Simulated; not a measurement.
# GeCsF6, B3LYP5: a self-consistent calculation at fixed positions

Program: an electronic-structure code (development build), plane waves with its own PAW datasets. The cell is a crystal's, with a point defect. It was generated, and needn't be a real material.

## Input

Lengths are in Å, energies in eV and positions fractional. Keys for the starting density, mixing and convergence are left out.

```yaml
crystal:
  lattice:
    - [0.019864, 4.648048, 4.603168]
    - [4.656596, -0.000989, 4.62402]
    - [4.634279, 4.646585, 0.021328]
  atoms:
    - { symbol: Ge, position: [0.988176, 0.003648, 0.99423] }
    - { symbol: Cs, position: [0.750334, 0.745284, 0.750701] }
    - { symbol: F, position: [0.806644, 0.191554, 0.197645] }
    - { symbol: F, position: [0.192213, 0.796893, 0.217695] }
    - { symbol: F, position: [0.196853, 0.796148, 0.793766] }
    - { symbol: F, position: [0.807927, 0.199113, 0.806175] }
    - { symbol: F, position: [0.205795, 0.174515, 0.807835] }
    - { symbol: F, position: [0.787732, 0.803427, 0.191093] }
kpoints:
  mp_grid: { grid: [2, 2, 2], shift: [0, 0, 0] }
magnetization:
  spin_polarized: false
scf:
  occupations: { method: cold, width: 0.0367 }
hamiltonian:
  pseudopotentials: { kind: paw }
  xc: b3lyp5
total_charge: 2
basis:
  ecutwfc: 420
```

## Result

The hybrid ran on the mesh above. Its free energy and density were then corrected to a 4×4×4 mesh, by adding the change that a BLYP run showed between the two meshes.

- Free energy: -14830.9759 eV per cell, -1853.8720 eV per atom (its zero depends on the PAW datasets)
- Valence electrons: 63
- k-points at the start of the run: 8
- Spin: not polarised

Electrons near each atom are the smooth valence density's integral over a sphere (radii in Å: Ge 1.40, Cs 1.40, F 0.96). The spheres may overlap, only waves up to 11 Å⁻¹ are summed, and the values aren't ionic charges.

| Atom | Electrons |
|---|---|
| Ge 1 | 14.75 |
| Cs 2 | 6.50 |
| F 3 | 6.51 |
| F 4 | 6.41 |
| F 5 | 6.46 |
| F 6 | 6.62 |
| F 7 | 6.52 |
| F 8 | 6.49 |

Long-wave Fourier components of the smooth valence density, as its integral over the cell times exp(-iG·r), in electrons:

| h k l | d, Å | Re | Im |
|---|---|---|---|
| 0 1 0 | 5.362 | 24.5 | 6.09 |
| 1 1 1 | 5.360 | 23.2 | -4.55 |
| 1 0 0 | 5.329 | 23.7 | 6.81 |
| 0 0 1 | 5.327 | 23.5 | 6.22 |
| 1 0 1 | 4.648 | 20.6 | 2.55 |
| 0 1 1 | 4.635 | 20.6 | -0.53 |
| 1 1 0 | 4.603 | 20.9 | 0.03 |
| 1 -1 0 | 3.283 | 6.86 | 0.90 |
| 1 1 2 | 3.281 | 6.19 | 2.91 |
| 1 2 1 | 3.281 | 7.09 | -2.00 |
| 2 1 1 | 3.271 | 6.35 | 1.66 |
| 0 1 -1 | 3.270 | 7.27 | -1.72 |
| 1 0 -1 | 3.251 | 6.40 | 1.38 |
| 1 -1 1 | 2.802 | 9.51 | 4.21 |

This state isn't known to be the ground state.
